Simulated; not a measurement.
# H4Mg2, PBE: a self-consistent calculation at fixed positions

Program: an electronic-structure code (development build), plane waves with its own PAW datasets. The cell matches entry 4124639 of the Crystallography Open Database, at 0.978 times its volume per atom.

## Input

Lengths are in Å, energies in eV and positions fractional. Keys for the starting density, mixing and convergence are left out.

```yaml
crystal:
  lattice:
    - [4.483676, 0.0, 0.0]
    - [0.0, 4.483676, 0.0]
    - [0.0, 0.0, 2.998349]
  atoms:
    - { symbol: H, position: [0.306, 0.306, 0.0] }
    - { symbol: H, position: [0.194, 0.806, 0.5] }
    - { symbol: H, position: [0.694, 0.694, 0.0] }
    - { symbol: H, position: [0.806, 0.194, 0.5] }
    - { symbol: Mg, position: [0.0, 0.0, 0.0] }
    - { symbol: Mg, position: [0.5, 0.5, 0.5] }
kpoints:
  mp_grid: { grid: [4, 4, 6], shift: [0.5, 0.5, 0.0] }
magnetization:
  spin_polarized: false
scf:
  occupations: { method: fermi_dirac }
  lower_state_search: "off"
hamiltonian:
  pseudopotentials: { kind: paw }
  xc: pbe
basis:
  ecutwfc: 420
```

## Result

- Free energy: -3912.1813 eV per cell, -652.0302 eV per atom (its zero depends on the PAW datasets)
- Energy extrapolated to zero smearing: -3912.1813 eV per cell
- Valence electrons: 24
- k-points at the start of the run: 12
- Spin: not polarised

Electrons near each atom are the smooth valence density's integral over a sphere (radii in Å: H 0.66, Mg 1.40). The spheres may overlap, only waves up to 11 Å⁻¹ are summed, and the values aren't ionic charges.

| Atom | Electrons |
|---|---|
| H 1 | 0.70 |
| H 2 | 0.70 |
| H 3 | 0.70 |
| H 4 | 0.70 |
| Mg 5 | 9.08 |
| Mg 6 | 9.08 |

Long-wave Fourier components of the smooth valence density, as its integral over the cell times exp(-iG·r), in electrons:

| h k l | d, Å | Re | Im |
|---|---|---|---|
| 1 1 0 | 3.170 | 14.9 | 0.00 |
| 1 -1 0 | 3.170 | 14.9 | 0.00 |
| 0 1 1 | 2.492 | 12.0 | 0.00 |
| 0 1 -1 | 2.492 | 12.0 | 0.00 |
| 1 0 1 | 2.492 | 12.0 | 0.00 |
| 1 0 -1 | 2.492 | 12.0 | 0.00 |
| 0 2 0 | 2.242 | 10.6 | 0.00 |
| 2 0 0 | 2.242 | 10.6 | 0.00 |
| 1 1 1 | 2.179 | -2.07 | 0.00 |
| 1 1 -1 | 2.179 | -2.07 | 0.00 |
| 1 -1 1 | 2.179 | 2.07 | 0.00 |
| 1 -1 -1 | 2.179 | 2.07 | 0.00 |
| 1 2 0 | 2.005 | 1.25 | 0.00 |
| 1 -2 0 | 2.005 | -1.25 | 0.00 |

This state isn't known to be the ground state.
